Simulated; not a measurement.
# P8Si4, a composed functional: a self-consistent calculation at fixed positions

Program: an electronic-structure code (development build), plane waves with its own PAW datasets. The cell is strained, with displaced atoms. It was generated, and needn't be a real material.

## Input

Lengths are in Å, energies in eV and positions fractional. Keys for the starting density, mixing and convergence are left out.

```yaml
crystal:
  lattice:
    - [5.601369, -2.2e-05, 0.000131]
    - [-2.2e-05, 5.602589, 0.000119]
    - [0.000131, 0.000119, 5.601205]
  atoms:
    - { symbol: P, position: [0.398697, 0.384195, 0.407883] }
    - { symbol: P, position: [0.126544, 0.615132, 0.876012] }
    - { symbol: P, position: [0.897989, 0.10853, 0.633674] }
    - { symbol: P, position: [0.614868, 0.878668, 0.11701] }
    - { symbol: P, position: [0.599029, 0.59911, 0.583861] }
    - { symbol: P, position: [0.879572, 0.404095, 0.113761] }
    - { symbol: P, position: [0.116093, 0.89902, 0.407298] }
    - { symbol: P, position: [0.372902, 0.11889, 0.919257] }
    - { symbol: Si, position: [0.001958, 0.007168, 0.996807] }
    - { symbol: Si, position: [0.503906, 0.972481, 0.509494] }
    - { symbol: Si, position: [0.487165, 0.497265, 0.997908] }
    - { symbol: Si, position: [0.011628, 0.494186, 0.50032] }
kpoints:
  mp_grid: { grid: [3, 3, 3], shift: [0.0, 0.0, 0.0] }
magnetization:
  spin_polarized: false
scf:
  occupations: { method: cold, width: 0.0858 }
  lower_state_search: "off"
hamiltonian:
  pseudopotentials: { kind: paw }
  xc:
    exchange: { pbe: { weight: 1.0, kappa: 0.88, mu: 0.1322 } }
    correlation: { pbe: { weight: 1.0, beta: 0.0311 } }
basis:
  ecutwfc: 420
```

## Result

- Free energy: -8457.6812 eV per cell, -704.8068 eV per atom (its zero depends on the PAW datasets)
- Energy extrapolated to zero smearing: -8457.6836 eV per cell
- Valence electrons: 56
- k-points at the start of the run: 14
- Spin: not polarised

Electrons near each atom are the smooth valence density's integral over a sphere (radii in Å: P 1.39, Si 1.40). The spheres may overlap, only waves up to 11 Å⁻¹ are summed, and the values aren't ionic charges.

| Atom | Electrons |
|---|---|
| P 1 | 5.18 |
| P 2 | 4.92 |
| P 3 | 5.02 |
| P 4 | 4.87 |
| P 5 | 5.25 |
| P 6 | 4.82 |
| P 7 | 4.94 |
| P 8 | 4.95 |
| Si 9 | 3.96 |
| Si 10 | 3.84 |
| Si 11 | 3.92 |
| Si 12 | 3.85 |

Long-wave Fourier components of the smooth valence density, as its integral over the cell times exp(-iG·r), in electrons:

| h k l | d, Å | Re | Im |
|---|---|---|---|
| 0 1 0 | 5.603 | -0.39 | 0.15 |
| 1 0 0 | 5.601 | -0.34 | -1.01 |
| 0 0 1 | 5.601 | -0.45 | 0.31 |
| 0 1 1 | 3.961 | 0.75 | -0.39 |
| 1 -1 0 | 3.961 | 1.06 | 0.25 |
| 1 1 0 | 3.961 | 0.78 | -0.65 |
| 0 1 -1 | 3.961 | 0.24 | -0.75 |
| 1 0 1 | 3.961 | 1.18 | 1.00 |
| 1 0 -1 | 3.961 | -0.58 | -1.02 |
| 1 1 1 | 3.234 | -3.32 | 1.27 |
| 1 -1 1 | 3.234 | -2.87 | -0.14 |
| 1 -1 -1 | 3.234 | -1.59 | -0.22 |
| 1 1 -1 | 3.234 | -1.88 | -0.86 |
| 0 2 0 | 2.801 | 5.86 | 0.23 |

This state isn't known to be the ground state.
